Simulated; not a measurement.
# Fe2Si2Tm, PBE: a self-consistent calculation at fixed positions

Program: an electronic-structure code (development build), plane waves with its own PAW datasets. The cell is a known structure type with other elements put in, then strained and with its atoms displaced. It was generated, and needn't be a real material.

## Input

Lengths are in Å, energies in eV and positions fractional. Keys for the starting density, mixing and convergence are left out.

```yaml
crystal:
  lattice:
    - [-0.004568, 3.763778, -0.009938]
    - [3.74837, -0.004568, 0.007992]
    - [1.861257, 1.892841, -5.003445]
  atoms:
    - { symbol: Fe, position: [0.758311, 0.250683, 0.494256] }
    - { symbol: Fe, position: [0.273239, 0.7573, 0.476519] }
    - { symbol: Si, position: [0.347902, 0.373133, 0.280527] }
    - { symbol: Si, position: [0.605112, 0.618567, 0.750065] }
    - { symbol: Tm, position: [0.980899, 0.978056, 0.99721] }
kpoints:
  mp_grid: { grid: [5, 5, 4], shift: [0.0, 0.5, 0.0] }
magnetization:
  spin_polarized: false
scf:
  occupations: { method: fermi_dirac }
  lower_state_search: "off"
hamiltonian:
  pseudopotentials: { kind: paw }
  xc: pbe
basis:
  ecutwfc: 420
```

## Result

- Free energy: -23146.2274 eV per cell, -4629.2455 eV per atom (its zero depends on the PAW datasets)
- Energy extrapolated to zero smearing: -23145.9793 eV per cell
- Valence electrons: 63
- k-points at the start of the run: 51
- Spin: not polarised

Electrons near each atom are the smooth valence density's integral over a sphere (radii in Å: Fe 1.40, Si 1.40, Tm 1.40). The spheres may overlap, only waves up to 11 Å⁻¹ are summed, and the values aren't ionic charges.

| Atom | Electrons |
|---|---|
| Fe 1 | 16.48 |
| Fe 2 | 16.50 |
| Si 3 | 4.48 |
| Si 4 | 3.91 |
| Tm 5 | 21.00 |

Long-wave Fourier components of the smooth valence density, as its integral over the cell times exp(-iG·r), in electrons:

| h k l | d, Å | Re | Im |
|---|---|---|---|
| 0 0 1 | 5.002 | -8.96 | -2.21 |
| 1 0 1 | 3.529 | 14.7 | 2.27 |
| 1 0 0 | 3.517 | 13.7 | 1.83 |
| 0 1 0 | 3.515 | 15.2 | 2.29 |
| 0 1 1 | 3.505 | 15.8 | 2.89 |
| 1 -1 0 | 2.659 | -5.15 | 1.54 |
| 1 1 1 | 2.653 | -5.75 | 4.79 |
| 1 0 2 | 2.503 | 16.1 | 2.24 |
| 0 0 2 | 2.501 | 32.6 | 4.45 |
| 0 1 -1 | 2.497 | 13.2 | 1.97 |
| 1 0 -1 | 2.490 | 16.8 | 1.27 |
| 0 1 2 | 2.486 | 12.8 | 1.94 |
| 1 -1 1 | 2.355 | 32.7 | 0.32 |
| 1 1 2 | 2.344 | 31.8 | 4.98 |

This state isn't known to be the ground state.
